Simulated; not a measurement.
# Hg2Rb3S4, r2SCAN: a self-consistent calculation at fixed positions

Program: an electronic-structure code (development build), plane waves with its own PAW datasets. The cell is a crystal's, with a point defect. It was generated, and needn't be a real material.

## Input

Lengths are in Å, energies in eV and positions fractional. Keys for the starting density, mixing and convergence are left out.

```yaml
crystal:
  lattice:
    - [8.500335, -0.080061, -0.304079]
    - [-0.101045, 9.914574, -0.213964]
    - [-0.175027, -0.097581, 4.562156]
  atoms:
    - { symbol: Hg, position: [0.50731, 0.493553, 0.983592] }
    - { symbol: Hg, position: [0.000542, 0.001782, 0.9799] }
    - { symbol: Rb, position: [0.388613, 0.832729, 0.502871] }
    - { symbol: Rb, position: [0.903381, 0.682197, 0.507662] }
    - { symbol: Rb, position: [0.105734, 0.322603, 0.498644] }
    - { symbol: S, position: [0.226517, 0.593723, 0.998429] }
    - { symbol: S, position: [0.770546, 0.40053, 0.013477] }
    - { symbol: S, position: [0.741541, 0.905, 0.035008] }
    - { symbol: S, position: [0.267249, 0.09397, 0.017474] }
kpoints:
  mp_grid: { grid: [2, 2, 4], shift: [0.5, 0.0, 0.0] }
magnetization:
  spin_polarized: false
scf:
  occupations: { method: gaussian, width: 0.0289 }
  lower_state_search: "off"
hamiltonian:
  pseudopotentials: { kind: paw }
  xc: r2scan
total_charge: -2
basis:
  ecutwfc: 500
```

## Result

- Free energy: -41111.8012 eV per cell, -4567.9779 eV per atom (its zero depends on the PAW datasets)
- Energy extrapolated to zero smearing: -41111.8012 eV per cell
- Valence electrons: 93
- k-points at the start of the run: 8
- Spin: not polarised

Electrons near each atom are the smooth valence density's integral over a sphere (radii in Å: Hg 1.40, Rb 1.40, S 1.32). The spheres may overlap, only waves up to 11 Å⁻¹ are summed, and the values aren't ionic charges.

| Atom | Electrons |
|---|---|
| Hg 1 | 18.60 |
| Hg 2 | 18.66 |
| Rb 3 | 7.46 |
| Rb 4 | 7.47 |
| Rb 5 | 7.47 |
| S 6 | 5.23 |
| S 7 | 5.25 |
| S 8 | 5.27 |
| S 9 | 5.27 |

Long-wave Fourier components of the smooth valence density, as its integral over the cell times exp(-iG·r), in electrons:

| h k l | d, Å | Re | Im |
|---|---|---|---|
| 0 1 0 | 9.906 | -2.89 | 6.01 |
| 1 0 0 | 8.481 | 7.28 | -4.51 |
| 1 -1 0 | 6.514 | 29.5 | 0.93 |
| 1 1 0 | 6.373 | 22.3 | -6.53 |
| 0 2 0 | 4.953 | 28.4 | 6.79 |
| 0 0 1 | 4.550 | 31.1 | 2.29 |
| 1 -2 0 | 4.319 | 3.63 | 7.49 |
| 2 0 0 | 4.240 | 18.7 | 4.28 |
| 1 2 0 | 4.237 | -10.5 | -2.98 |
| 0 1 -1 | 4.205 | 2.22 | -5.38 |
| 1 0 -1 | 4.140 | -4.98 | 4.00 |
| 0 1 1 | 4.067 | 1.60 | -6.29 |
| 2 -1 0 | 3.930 | 11.4 | 3.93 |
| 1 0 1 | 3.890 | -3.52 | 4.77 |

This state isn't known to be the ground state.
